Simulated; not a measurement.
# ZnTl2, PBE with spin-orbit coupling: a self-consistent calculation at fixed positions

Program: an electronic-structure code (development build), plane waves with its own PAW datasets. The cell is a known structure type with other elements put in, at an estimated volume. It was generated, and needn't be a real material.

## Input

Lengths are in Å, energies in eV and positions fractional. Keys for the starting density, mixing and convergence are left out.

```yaml
crystal:
  lattice:
    - [3.825188, 0.0, 0.0]
    - [-1.912594, 3.31271, 0.0]
    - [0.0, -2.20847, 6.092324]
  atoms:
    - { symbol: Zn, position: [0.0, 0.0, 0.0] }
    - { symbol: Tl, position: [0.25, 0.5, 0.75] }
    - { symbol: Tl, position: [0.75, 0.5, 0.25] }
kpoints:
  mp_grid: { grid: [6, 6, 3], shift: [0.0, 0.5, 0.5] }
magnetization:
  noncollinear: true
  spin_orbit: true
scf:
  occupations: { method: cold, width: 0.0215 }
hamiltonian:
  pseudopotentials: { kind: paw_fr }
  xc: pbe
basis:
  ecutwfc: 420
```

## Result

- Free energy: -26278.1087 eV per cell, -8759.3696 eV per atom (its zero depends on the PAW datasets)
- Energy extrapolated to zero smearing: -26278.1087 eV per cell
- Valence electrons: 38
- k-points at the start of the run: 33
- Spin: spinor wavefunctions, with every site's spin moment under 0.01 μB

Electrons near each atom are the smooth valence density's integral over a sphere (radii in Å: Zn 1.40, Tl 1.40). The spheres may overlap, only waves up to 11 Å⁻¹ are summed, and the values aren't ionic charges.

| Atom | Electrons |
|---|---|
| Zn 1 | 11.42 |
| Tl 2 | 11.37 |
| Tl 3 | 11.37 |

Long-wave Fourier components of the smooth valence density, as its integral over the cell times exp(-iG·r), in electrons:

| h k l | d, Å | Re | Im |
|---|---|---|---|
| 0 0 1 | 6.092 | 10.8 | 0.00 |
| 1 0 0 | 3.260 | 8.79 | 0.00 |
| 1 -1 0 | 3.260 | 8.79 | 0.00 |
| 0 1 -1 | 3.260 | 8.79 | 0.00 |
| 0 1 0 | 3.114 | -5.73 | 0.00 |
| 1 0 -1 | 3.114 | -5.75 | 0.00 |
| 1 -1 1 | 3.114 | -5.75 | 0.00 |
| 0 0 2 | 3.046 | -5.55 | 0.00 |
| 1 0 1 | 2.682 | 19.9 | 0.00 |
| 0 1 -2 | 2.682 | 19.9 | 0.00 |
| 1 -1 -1 | 2.682 | 19.9 | 0.00 |
| 1 0 -2 | 2.455 | 7.39 | 0.00 |
| 0 1 1 | 2.455 | 7.40 | 0.00 |
| 1 -1 2 | 2.455 | 7.39 | 0.00 |

This state isn't known to be the ground state.
